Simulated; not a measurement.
# TbSe, a composed functional: a self-consistent calculation at fixed positions

Program: an electronic-structure code (development build), plane waves with its own PAW datasets. The cell matches entry 9008739 of the Crystallography Open Database, at 1.011 times its volume per atom.

## Input

Lengths are in Å, energies in eV and positions fractional. Keys for the starting density, mixing and convergence are left out.

```yaml
crystal:
  lattice:
    - [0.0, 2.881058, 2.881058]
    - [2.881058, 0.0, 2.881058]
    - [2.881058, 2.881058, 0.0]
  atoms:
    - { symbol: Tb, position: [0.0, 0.0, 0.0], spin: 6.0 }
    - { symbol: Se, position: [0.5, 0.5, 0.5] }
kpoints:
  mp_grid: { grid: [5, 5, 5], shift: [0, 0, 0] }
magnetization:
  spin_polarized: true
scf:
  occupations: { method: cold, width: 0.0945 }
hamiltonian:
  pseudopotentials: { kind: paw }
  xc:
    exchange: pbe
    correlation: pbe
    exx: [{ coeff: 0.169, omega: 0.471 }, { coeff: 0.13 }]
basis:
  ecutwfc: 420
```

## Result

- Free energy: -15417.6865 eV per cell, -7708.8433 eV per atom (its zero depends on the PAW datasets)
- Energy extrapolated to zero smearing: -15417.6860 eV per cell
- Valence electrons: 35
- k-points at the start of the run: 10
- Spin: collinear
- Total spin moment of the cell: about 5.8 μB

Electrons near each atom are the smooth valence density's integral over a sphere (radii in Å: Tb 1.40, Se 1.40). The spheres may overlap, only waves up to 11 Å⁻¹ are summed, and the values aren't ionic charges. The spin moments are the program's own, from other spheres that don't overlap.

| Atom | Electrons | Spin moment, μB |
|---|---|---|
| Tb 1 | 16.69 | 5.92 |
| Se 2 | 15.24 | -0.05 |

Long-wave Fourier components of the smooth valence density, as its integral over the cell times exp(-iG·r), in electrons:

| h k l | d, Å | Re | Im |
|---|---|---|---|
| 0 1 0 | 3.327 | 0.74 | 0.00 |
| 1 0 0 | 3.327 | 0.74 | 0.00 |
| 0 0 1 | 3.327 | 0.74 | 0.00 |
| 1 1 1 | 3.327 | 0.74 | 0.00 |
| 0 1 1 | 2.881 | 21.7 | 0.00 |
| 1 0 1 | 2.881 | 21.7 | 0.00 |
| 1 1 0 | 2.881 | 21.7 | 0.00 |
| 1 -1 0 | 2.037 | 15.7 | 0.00 |
| 0 1 -1 | 2.037 | 15.7 | 0.00 |
| 1 0 -1 | 2.037 | 15.7 | 0.00 |
| 1 2 1 | 2.037 | 15.7 | 0.00 |
| 2 1 1 | 2.037 | 15.7 | 0.00 |
| 1 1 2 | 2.037 | 15.7 | 0.00 |
| 0 2 1 | 1.737 | -0.49 | 0.00 |

This state isn't known to be the ground state. An open f shell has many self-consistent states, and a run often ends in a higher one.
